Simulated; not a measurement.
# Ta4, PBE: a self-consistent calculation at fixed positions

Program: an electronic-structure code (development build), plane waves with its own PAW datasets. The cell is disordered. It was generated, and needn't be a real material.

## Input

Lengths are in Å, energies in eV and positions fractional. Keys for the starting density, mixing and convergence are left out.

```yaml
crystal:
  lattice:
    - [4.615194, 0.044622, -0.098318]
    - [0.208944, 3.831578, -0.540436]
    - [0.411813, 0.060303, 4.16217]
  atoms:
    - { symbol: Ta, position: [0.047305, 0.45409, 0.309618] }
    - { symbol: Ta, position: [0.929066, 0.99109, 0.814944] }
    - { symbol: Ta, position: [0.446184, 0.907186, 0.19046] }
    - { symbol: Ta, position: [0.523559, 0.464306, 0.640319] }
kpoints:
  mp_grid: { grid: [4, 5, 4], shift: [0.0, 0.5, 0.5] }
magnetization:
  spin_polarized: false
scf:
  occupations: { method: fermi_dirac }
  lower_state_search: "off"
hamiltonian:
  pseudopotentials: { kind: paw }
  xc: pbe
basis:
  ecutwfc: 420
```

## Result

- Free energy: -39725.9770 eV per cell, -9931.4942 eV per atom (its zero depends on the PAW datasets)
- Energy extrapolated to zero smearing: -39725.9086 eV per cell
- Valence electrons: 52
- k-points at the start of the run: 40
- Spin: not polarised

Electrons near each atom are the smooth valence density's integral over a sphere (radii in Å: Ta 1.40). The spheres may overlap, only waves up to 11 Å⁻¹ are summed, and the values aren't ionic charges.

| Atom | Electrons |
|---|---|
| Ta 1 | 11.56 |
| Ta 2 | 11.37 |
| Ta 3 | 11.55 |
| Ta 4 | 11.52 |

Long-wave Fourier components of the smooth valence density, as its integral over the cell times exp(-iG·r), in electrons:

| h k l | d, Å | Re | Im |
|---|---|---|---|
| 1 0 0 | 4.589 | -0.73 | -0.46 |
| 0 0 1 | 4.138 | -2.16 | -1.56 |
| 0 1 0 | 3.836 | -0.87 | 0.86 |
| 1 0 1 | 3.214 | -5.78 | 0.82 |
| 1 1 0 | 3.061 | 1.78 | -1.59 |
| 0 1 -1 | 3.007 | 8.71 | 1.30 |
| 1 0 -1 | 2.949 | 8.98 | 0.06 |
| 1 -1 0 | 2.838 | 0.33 | 5.04 |
| 0 1 1 | 2.653 | 11.4 | 4.19 |
| 1 -1 1 | 2.518 | 2.08 | 18.2 |
| 1 1 -1 | 2.512 | 5.60 | -16.6 |
| 1 1 1 | 2.412 | -6.62 | 14.0 |
| 2 0 0 | 2.295 | 14.1 | 2.47 |
| 1 -1 -1 | 2.196 | -3.87 | -12.1 |

This state isn't known to be the ground state.
